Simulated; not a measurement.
# OCa, a composed functional: a self-consistent calculation at fixed positions

Program: an electronic-structure code (development build), plane waves with its own PAW datasets. The system is an isolated atom, molecule or cluster in a periodic box.

## Input

Lengths are in Å, energies in eV and positions fractional. Keys for the starting density, mixing and convergence are left out.

```yaml
crystal:
  lattice:
    - [9.99833, 0.0, 0.0]
    - [0.0, 12.262026, 0.0]
    - [0.0, 0.0, 13.245625]
  atoms:
    - { symbol: O, position: [0.030117, 0.810134, 0.754858] }
    - { symbol: Ca, position: [0.057338, 0.985906, 0.894329] }
kpoints:
  mp_grid: { grid: [1, 1, 1], shift: [0.0, 0.0, 0.0] }
magnetization:
  spin_polarized: false
scf:
  occupations: { method: gaussian, width: 0.1035 }
  lower_state_search: "off"
hamiltonian:
  pseudopotentials: { kind: paw }
  xc: { exchange: { pbe: 0.52, rpbe: 0.48 }, correlation: pbe }
basis:
  ecutwfc: 420
```

## Result

- Free energy: -2381.8590 eV per cell, -1190.9295 eV per atom (its zero depends on the PAW datasets)
- Energy extrapolated to zero smearing: -2381.8090 eV per cell
- Valence electrons: 16
- k-points at the start of the run: 1
- Spin: not polarised

Electrons near each atom are the smooth valence density's integral over a sphere (radii in Å: O 0.95, Ca 1.40). The spheres may overlap, only waves up to 11 Å⁻¹ are summed, and the values aren't ionic charges.

| Atom | Electrons |
|---|---|
| O 1 | 5.24 |
| Ca 2 | 8.21 |

Long-wave Fourier components of the smooth valence density, as its integral over the cell times exp(-iG·r), in electrons:

| h k l | d, Å | Re | Im |
|---|---|---|---|
| 0 0 1 | 13.246 | 7.28 | 12.0 |
| 0 1 0 | 12.262 | 11.3 | 6.82 |
| 1 0 0 | 9.998 | 14.5 | -4.29 |
| 0 1 1 | 8.998 | 0.40 | 8.37 |
| 0 1 -1 | 8.998 | 13.2 | -6.85 |
| 1 0 1 | 7.980 | 9.44 | 8.61 |
| 1 0 -1 | 7.980 | 3.43 | -13.4 |
| 1 1 0 | 7.749 | 11.4 | 2.99 |
| 1 -1 0 | 7.749 | 8.75 | -9.75 |
| 1 1 1 | 6.688 | 2.43 | 6.54 |
| 1 1 -1 | 6.688 | 10.1 | -9.68 |
| 1 -1 1 | 6.688 | 14.0 | 2.70 |
| 1 -1 -1 | 6.688 | -2.35 | -8.61 |
| 0 0 2 | 6.623 | -4.11 | 8.25 |

This state isn't known to be the ground state.
